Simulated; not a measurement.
# Zr2Ti2Sb2, PBE: a self-consistent calculation at fixed positions

Program: an electronic-structure code (development build), plane waves with its own PAW datasets. The cell is a known structure type with other elements put in, then strained and with its atoms displaced. It was generated, and needn't be a real material.

## Input

Lengths are in Å, energies in eV and positions fractional. Keys for the starting density, mixing and convergence are left out.

```yaml
crystal:
  lattice:
    - [0.00959, 4.137406, -0.094433]
    - [3.885077, 0.00959, 0.022561]
    - [1.90331, 2.257767, -7.700371]
  atoms:
    - { symbol: Zr, position: [0.29026, 0.288931, 0.355124] }
    - { symbol: Zr, position: [0.690554, 0.639583, 0.646358] }
    - { symbol: Ti, position: [0.511357, 0.985785, 0.004266] }
    - { symbol: Ti, position: [0.02951, 0.504551, 0.00076] }
    - { symbol: Sb, position: [0.164925, 0.133657, 0.742038] }
    - { symbol: Sb, position: [0.907984, 0.882954, 0.242224] }
kpoints:
  mp_grid: { grid: [5, 5, 3], shift: [0.5, 0.0, 0.5] }
magnetization:
  spin_polarized: false
scf:
  occupations: { method: fermi_dirac }
  lower_state_search: "off"
hamiltonian:
  pseudopotentials: { kind: paw }
  xc: pbe
basis:
  ecutwfc: 420
```

## Result

- Free energy: -26339.1249 eV per cell, -4389.8541 eV per atom (its zero depends on the PAW datasets)
- Energy extrapolated to zero smearing: -26339.0513 eV per cell
- Valence electrons: 78
- k-points at the start of the run: 38
- Spin: not polarised

Electrons near each atom are the smooth valence density's integral over a sphere (radii in Å: Zr 1.40, Ti 1.40, Sb 1.40). The spheres may overlap, only waves up to 11 Å⁻¹ are summed, and the values aren't ionic charges.

| Atom | Electrons |
|---|---|
| Zr 1 | 10.01 |
| Zr 2 | 10.01 |
| Ti 3 | 11.00 |
| Ti 4 | 11.09 |
| Sb 5 | 13.47 |
| Sb 6 | 13.52 |

Long-wave Fourier components of the smooth valence density, as its integral over the cell times exp(-iG·r), in electrons:

| h k l | d, Å | Re | Im |
|---|---|---|---|
| 0 0 1 | 7.658 | 9.07 | -0.29 |
| 1 0 1 | 4.039 | 6.42 | -4.17 |
| 1 0 0 | 3.945 | 9.60 | -4.71 |
| 0 0 2 | 3.829 | -7.56 | -2.63 |
| 0 1 0 | 3.776 | 8.09 | -1.28 |
| 0 1 1 | 3.755 | 8.47 | -0.64 |
| 1 0 2 | 3.289 | -0.26 | 1.88 |
| 1 0 -1 | 3.142 | -1.34 | 3.43 |
| 0 1 -1 | 3.109 | -1.31 | 5.17 |
| 0 1 2 | 3.074 | -1.32 | 2.52 |
| 1 1 1 | 2.838 | 13.3 | 0.73 |
| 1 -1 0 | 2.824 | 13.6 | -2.57 |
| 1 -1 1 | 2.685 | -17.5 | 3.05 |
| 1 1 2 | 2.682 | -17.5 | 0.29 |

This state isn't known to be the ground state.
